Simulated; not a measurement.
# YbNi2Ge2, r2SCAN: a self-consistent calculation at fixed positions

Program: an electronic-structure code (development build), plane waves with its own PAW datasets. The cell matches entry 1539038 of the Crystallography Open Database, at 0.977 times its volume per atom.

## Input

Lengths are in Å, energies in eV and positions fractional. Keys for the starting density, mixing and convergence are left out.

```yaml
crystal:
  lattice:
    - [-1.98524942, 1.98524942, 4.82940079]
    - [1.98524942, -1.98524942, 4.82940079]
    - [1.98524942, 1.98524942, -4.82940079]
  atoms:
    - { symbol: Yb, position: [0.0, 0.0, 0.0] }
    - { symbol: Ni, position: [0.75, 0.25, 0.5] }
    - { symbol: Ni, position: [0.25, 0.75, 0.5] }
    - { symbol: Ge, position: [0.375, 0.375, 0.0] }
    - { symbol: Ge, position: [0.625, 0.625, 0.0] }
kpoints:
  mp_grid: { grid: [5, 5, 6], shift: [0.5, 0.5, 0.0] }
magnetization:
  spin_polarized: false
scf:
  occupations: { method: fermi_dirac }
  lower_state_search: standard
hamiltonian:
  pseudopotentials: { kind: paw }
  xc: r2scan
basis:
  ecutwfc: 500
```

## Result

- Free energy: -34105.3834 eV per cell, -6821.0767 eV per atom (its zero depends on the PAW datasets)
- Energy extrapolated to zero smearing: -34105.2903 eV per cell
- Valence electrons: 88
- k-points at the start of the run: 48
- Spin: not polarised

Electrons near each atom are the smooth valence density's integral over a sphere (radii in Å: Yb 1.40, Ni 1.38, Ge 1.40). The spheres may overlap, only waves up to 11 Å⁻¹ are summed, and the values aren't ionic charges.

| Atom | Electrons |
|---|---|
| Yb 1 | 22.13 |
| Ni 2 | 17.93 |
| Ni 3 | 17.93 |
| Ge 4 | 13.44 |
| Ge 5 | 13.44 |

Long-wave Fourier components of the smooth valence density, as its integral over the cell times exp(-iG·r), in electrons:

| h k l | d, Å | Re | Im |
|---|---|---|---|
| 1 1 -1 | 4.829 | -11.9 | 0.00 |
| 0 1 0 | 3.672 | 3.05 | 0.00 |
| 0 1 -1 | 3.672 | 3.05 | 0.00 |
| 1 0 0 | 3.672 | 3.05 | 0.00 |
| 1 0 -1 | 3.672 | 3.05 | 0.00 |
| 0 0 1 | 2.808 | 7.95 | 0.00 |
| 1 -1 0 | 2.808 | 7.95 | 0.00 |
| 1 2 -2 | 2.501 | 26.7 | 0.00 |
| 1 2 -1 | 2.501 | 26.7 | 0.00 |
| 2 1 -2 | 2.501 | 26.7 | 0.00 |
| 2 1 -1 | 2.501 | 26.7 | 0.00 |
| 0 2 -1 | 2.427 | 38.4 | 0.00 |
| 1 1 0 | 2.427 | 38.4 | 0.00 |
| 1 1 -2 | 2.427 | 38.4 | 0.00 |

This state isn't known to be the ground state.
